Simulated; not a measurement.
# Cu4Si4Gd2, PBE: a self-consistent calculation at fixed positions

Program: an electronic-structure code (development build), plane waves with its own PAW datasets. The cell is strained, with displaced atoms. It was generated, and needn't be a real material.

## Input

Lengths are in Å, energies in eV and positions fractional. Keys for the starting density, mixing and convergence are left out.

```yaml
crystal:
  lattice:
    - [-1.935305, 1.993216, 4.950895]
    - [3.890466, 0.000155, 0.007733]
    - [0.00031, 7.964899, 0.003248]
  atoms:
    - { symbol: Cu, position: [0.518748, 0.290254, 0.655055] }
    - { symbol: Cu, position: [0.503171, 0.263668, 0.115267] }
    - { symbol: Cu, position: [0.561681, 0.832296, 0.843808] }
    - { symbol: Cu, position: [0.480409, 0.814259, 0.399624] }
    - { symbol: Si, position: [0.716424, 0.453265, 0.323605] }
    - { symbol: Si, position: [0.704013, 0.348072, 0.808661] }
    - { symbol: Si, position: [0.247185, 0.616815, 0.185229] }
    - { symbol: Si, position: [0.27655, 0.575154, 0.657697] }
    - { symbol: Gd, position: [0.006843, 0.013593, 0.972261] }
    - { symbol: Gd, position: [0.012135, 0.058066, 0.48063] }
kpoints:
  mp_grid: { grid: [4, 5, 3], shift: [0.0, 0.0, 0.0] }
magnetization:
  spin_polarized: false
scf:
  occupations: { method: fermi_dirac }
  lower_state_search: "off"
hamiltonian:
  pseudopotentials: { kind: paw }
  xc: pbe
basis:
  ecutwfc: 420
```

## Result

- Free energy: -47694.6744 eV per cell, -4769.4674 eV per atom (its zero depends on the PAW datasets)
- Energy extrapolated to zero smearing: -47693.8487 eV per cell
- Valence electrons: 128
- k-points at the start of the run: 31
- Spin: not polarised

Electrons near each atom are the smooth valence density's integral over a sphere (radii in Å: Cu 1.40, Si 1.40, Gd 1.40). The spheres may overlap, only waves up to 11 Å⁻¹ are summed, and the values aren't ionic charges.

| Atom | Electrons |
|---|---|
| Cu 1 | 19.58 |
| Cu 2 | 19.01 |
| Cu 3 | 19.34 |
| Cu 4 | 19.25 |
| Si 5 | 3.61 |
| Si 6 | 5.26 |
| Si 7 | 3.53 |
| Si 8 | 4.17 |
| Gd 9 | 15.88 |
| Gd 10 | 15.98 |

Long-wave Fourier components of the smooth valence density, as its integral over the cell times exp(-iG·r), in electrons:

| h k l | d, Å | Re | Im |
|---|---|---|---|
| 0 0 1 | 7.388 | -2.08 | 8.05 |
| 1 0 1 | 5.086 | -6.66 | -0.68 |
| 1 0 0 | 4.954 | -39.6 | 4.87 |
| 1 0 2 | 3.696 | 22.2 | 3.27 |
| 0 0 2 | 3.694 | 14.1 | 6.21 |
| 0 1 0 | 3.626 | 26.7 | -8.19 |
| 1 -1 0 | 3.616 | 14.2 | 1.75 |
| 1 0 -1 | 3.547 | 9.13 | 9.70 |
| 0 1 1 | 3.445 | 2.07 | -2.68 |
| 1 -1 1 | 3.441 | 2.14 | -3.82 |
| 0 1 -1 | 3.094 | 1.56 | -5.53 |
| 1 -1 -1 | 3.085 | 6.89 | -12.0 |
| 0 1 2 | 2.783 | -27.7 | 20.5 |
| 1 -1 2 | 2.783 | -32.6 | -0.08 |

This state isn't known to be the ground state.
